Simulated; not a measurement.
# C6Ga2In2, PBEsol with spin-orbit coupling: a self-consistent calculation at fixed positions

Program: an electronic-structure code (development build), plane waves with its own PAW datasets. The cell is a known structure type with other elements put in, at an estimated volume. It was generated, and needn't be a real material.

## Input

Lengths are in Å, energies in eV and positions fractional. Keys for the starting density, mixing and convergence are left out.

```yaml
crystal:
  lattice:
    - [1.641082, 2.842434, 0.0]
    - [-1.641082, 2.842434, 0.0]
    - [0.0, 0.0, 11.937757]
  atoms:
    - { symbol: C, position: [0.3333, 0.3334, 0.0861] }
    - { symbol: C, position: [0.6666, 0.6667, 0.5861] }
    - { symbol: C, position: [0.3333, 0.3334, 0.4139] }
    - { symbol: C, position: [0.6667, 0.6667, 0.9139] }
    - { symbol: C, position: [0.0, 0.0, 0.25] }
    - { symbol: C, position: [0.0, 0.0, 0.75] }
    - { symbol: Ga, position: [0.3333, 0.3334, 0.25] }
    - { symbol: Ga, position: [0.6666, 0.6667, 0.75] }
    - { symbol: In, position: [0.0, 0.0, 0.0] }
    - { symbol: In, position: [0.0, 0.0, 0.5] }
kpoints:
  mp_grid: { grid: [6, 6, 2], shift: [0.0, 0.0, 0.0] }
magnetization:
  noncollinear: true
  spin_orbit: true
scf:
  occupations: { method: fermi_dirac, width: 0.0496 }
hamiltonian:
  pseudopotentials: { kind: paw_fr }
  xc: pbesol
basis:
  ecutwfc: 420
```

## Result

- Free energy: -19999.1713 eV per cell, -1999.9171 eV per atom (its zero depends on the PAW datasets)
- Energy extrapolated to zero smearing: -19999.1523 eV per cell
- Valence electrons: 76
- k-points at the start of the run: 40
- Spin: spinor wavefunctions, with every site's spin moment under 0.01 μB

Electrons near each atom are the smooth valence density's integral over a sphere (radii in Å: C 1.06, Ga 1.40, In 1.40). The spheres may overlap, only waves up to 11 Å⁻¹ are summed, and the values aren't ionic charges.

| Atom | Electrons |
|---|---|
| C 1 | 3.69 |
| C 2 | 3.69 |
| C 3 | 3.69 |
| C 4 | 3.69 |
| C 5 | 3.75 |
| C 6 | 3.75 |
| Ga 7 | 13.57 |
| Ga 8 | 13.57 |
| In 9 | 12.25 |
| In 10 | 12.25 |

Long-wave Fourier components of the smooth valence density, as its integral over the cell times exp(-iG·r), in electrons:

| h k l | d, Å | Re | Im |
|---|---|---|---|
| 0 0 2 | 5.969 | -1.58 | 0.00 |
| 0 0 4 | 2.984 | 32.7 | 0.00 |
| 0 1 0 | 2.842 | 5.52 | 0.00 |
| 1 0 0 | 2.842 | 5.52 | 0.00 |
| 1 1 0 | 2.842 | 5.53 | 0.00 |
| 0 1 1 | 2.765 | -18.8 | 0.01 |
| 0 1 -1 | 2.765 | 18.8 | -0.01 |
| 1 0 1 | 2.765 | -18.8 | 0.00 |
| 1 0 -1 | 2.765 | 18.8 | 0.01 |
| 1 1 1 | 2.765 | 18.8 | 0.00 |
| 1 1 -1 | 2.765 | -18.8 | 0.00 |
| 0 1 2 | 2.566 | 15.7 | 0.00 |
| 0 1 -2 | 2.566 | 15.7 | 0.00 |
| 1 0 2 | 2.566 | 15.7 | 0.00 |

This state isn't known to be the ground state.
